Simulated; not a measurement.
# Mg4Ti4O12, PBE +U: a self-consistent calculation at fixed positions

Program: an electronic-structure code (development build), plane waves with its own PAW datasets. The cell matches entry 9011261 of the Crystallography Open Database, at 0.973 times its volume per atom.

## Input

Lengths are in Å, energies in eV and positions fractional. Keys for the starting density, mixing and convergence are left out.

```yaml
crystal:
  lattice:
    - [0.0, 2.89150609, 9.18081274]
    - [5.00823305, 0.0, 0.0]
    - [0.0, -2.89150609, 4.59040637]
  atoms:
    - { symbol: Mg, position: [0.3557, 0.0, 0.3557] }
    - { symbol: Mg, position: [0.8557, 0.5, 0.3557] }
    - { symbol: Mg, position: [0.1443, 0.5, 0.6443] }
    - { symbol: Mg, position: [0.6443, 0.0, 0.6443] }
    - { symbol: Ti, position: [0.1451, 0.0, 0.1451] }
    - { symbol: Ti, position: [0.6451, 0.5, 0.1451] }
    - { symbol: Ti, position: [0.3549, 0.5, 0.8549] }
    - { symbol: Ti, position: [0.8549, 0.0, 0.8549] }
    - { symbol: O, position: [0.25708, 0.30518, 0.22489] }
    - { symbol: O, position: [0.75708, 0.80518, 0.22489] }
    - { symbol: O, position: [0.393575, 0.831315, 0.9519] }
    - { symbol: O, position: [0.893575, 0.331315, 0.9519] }
    - { symbol: O, position: [0.088395, 0.863505, 0.56226] }
    - { symbol: O, position: [0.588395, 0.363505, 0.56226] }
    - { symbol: O, position: [0.24292, 0.19482, 0.77511] }
    - { symbol: O, position: [0.74292, 0.69482, 0.77511] }
    - { symbol: O, position: [0.106425, 0.668685, 0.0481] }
    - { symbol: O, position: [0.606425, 0.168685, 0.0481] }
    - { symbol: O, position: [0.411605, 0.636495, 0.43774] }
    - { symbol: O, position: [0.911605, 0.136495, 0.43774] }
kpoints:
  mp_grid: { grid: [3, 4, 4], shift: [0.5, 0.5, 0.5] }
magnetization:
  spin_polarized: true
scf:
  occupations: { method: methfessel_paxton, width: 0.0295 }
hamiltonian:
  pseudopotentials: { kind: paw }
  xc: pbe
  hubbard:
    projectors: all-electron-ortho-atomic
    sites: [{ species: Ti, l: d, u: 1.82, j: 0.97 }]
basis:
  ecutwfc: 420
```

## Result

- Free energy: -24529.1945 eV per cell, -1226.4597 eV per atom (its zero depends on the PAW datasets)
- Energy extrapolated to zero smearing: -24529.1945 eV per cell
- Valence electrons: 160
- k-points at the start of the run: 24
- Spin: collinear, with every site's spin moment under 0.01 μB

Electrons near each atom are the smooth valence density's integral over a sphere (radii in Å: Mg 1.40, Ti 1.40, O 0.95). The spheres may overlap, only waves up to 11 Å⁻¹ are summed, and the values aren't ionic charges.

| Atom | Electrons |
|---|---|
| Mg 1 | 9.70 |
| Mg 2 | 9.70 |
| Mg 3 | 9.70 |
| Mg 4 | 9.70 |
| Ti 5 | 12.26 |
| Ti 6 | 12.26 |
| Ti 7 | 12.26 |
| Ti 8 | 12.26 |
| O 9 | 5.81 |
| O 10 | 5.81 |
| O 11 | 5.81 |
| O 12 | 5.81 |
| O 13 | 5.81 |
| O 14 | 5.81 |
| O 15 | 5.81 |
| O 16 | 5.81 |
| O 17 | 5.81 |
| O 18 | 5.81 |
| O 19 | 5.81 |
| O 20 | 5.81 |

Long-wave Fourier components of the smooth valence density, as its integral over the cell times exp(-iG·r), in electrons:

| h k l | d, Å | Re | Im |
|---|---|---|---|
| 2 0 1 | 4.590 | -8.11 | 0.00 |
| 0 0 1 | 4.137 | 5.68 | 0.00 |
| 1 1 0 | 4.137 | 5.68 | 0.00 |
| 1 -1 0 | 4.137 | 5.68 | 0.00 |
| 2 0 0 | 3.670 | -22.0 | 0.00 |
| 1 1 1 | 3.670 | -22.0 | 0.00 |
| 1 -1 1 | 3.670 | -22.0 | 0.00 |
| 2 0 2 | 2.696 | -42.0 | 0.00 |
| 3 1 1 | 2.696 | -42.0 | 0.00 |
| 3 -1 1 | 2.696 | -42.0 | 0.00 |
| 1 1 -1 | 2.504 | 28.0 | 0.00 |
| 1 -1 -1 | 2.504 | 28.0 | 0.00 |
| 0 2 0 | 2.504 | 28.0 | 0.00 |
| 4 0 1 | 2.325 | -1.17 | 0.00 |

This state isn't known to be the ground state.
